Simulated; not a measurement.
# LaCuGa3, RPBE with spin-orbit coupling: a self-consistent calculation at fixed positions

Program: an electronic-structure code (development build), plane waves with its own PAW datasets. The cell is strained, with displaced atoms. It was generated, and needn't be a real material.

## Input

Lengths are in Å, energies in eV and positions fractional. Keys for the starting density, mixing and convergence are left out.

```yaml
crystal:
  lattice:
    - [-0.192088, 4.140005, 0.041014]
    - [4.106148, -0.192088, -0.039724]
    - [2.005474, 1.923941, -5.070041]
  atoms:
    - { symbol: La, position: [0.135518, 0.152259, 0.760871] }
    - { symbol: Cu, position: [0.451261, 0.449751, 0.041694] }
    - { symbol: Ga, position: [0.933292, 0.416741, 0.22482] }
    - { symbol: Ga, position: [0.357632, 0.864176, 0.209758] }
    - { symbol: Ga, position: [0.667244, 0.714565, 0.514594] }
kpoints:
  mp_grid: { grid: [5, 5, 4], shift: [0.5, 0.0, 0.0] }
magnetization:
  noncollinear: true
  spin_orbit: true
scf:
  occupations: { method: fermi_dirac }
hamiltonian:
  pseudopotentials: { kind: paw_fr }
  xc: rpbe
basis:
  ecutwfc: 420
```

## Result

- Free energy: -24261.7527 eV per cell, -4852.3505 eV per atom (its zero depends on the PAW datasets)
- Energy extrapolated to zero smearing: -24261.7244 eV per cell
- Valence electrons: 69
- k-points at the start of the run: 51
- Spin: spinor wavefunctions, with every site's spin moment under 0.01 μB

Electrons near each atom are the smooth valence density's integral over a sphere (radii in Å: La 1.40, Cu 1.40, Ga 1.40). The spheres may overlap, only waves up to 11 Å⁻¹ are summed, and the values aren't ionic charges.

| Atom | Electrons |
|---|---|
| La 1 | 8.35 |
| Cu 2 | 19.30 |
| Ga 3 | 12.69 |
| Ga 4 | 12.59 |
| Ga 5 | 12.33 |

Long-wave Fourier components of the smooth valence density, as its integral over the cell times exp(-iG·r), in electrons:

| h k l | d, Å | Re | Im |
|---|---|---|---|
| 0 0 1 | 5.069 | 10.5 | -17.9 |
| 1 0 0 | 3.846 | -13.7 | -4.10 |
| 0 1 1 | 3.819 | -7.05 | -4.70 |
| 1 0 1 | 3.797 | -10.9 | -11.0 |
| 0 1 0 | 3.772 | -16.3 | 2.95 |
| 1 -1 0 | 3.050 | 9.19 | 3.58 |
| 1 1 1 | 2.780 | 7.55 | 9.55 |
| 1 -1 -1 | 2.645 | 1.98 | -19.3 |
| 1 0 -1 | 2.638 | -5.91 | -15.1 |
| 0 1 2 | 2.629 | -11.2 | 12.0 |
| 1 0 2 | 2.591 | -22.4 | 15.9 |
| 0 1 -1 | 2.583 | -12.7 | -18.1 |
| 1 -1 1 | 2.583 | 1.87 | 13.9 |
| 0 0 2 | 2.535 | 1.91 | -14.4 |

This state isn't known to be the ground state.
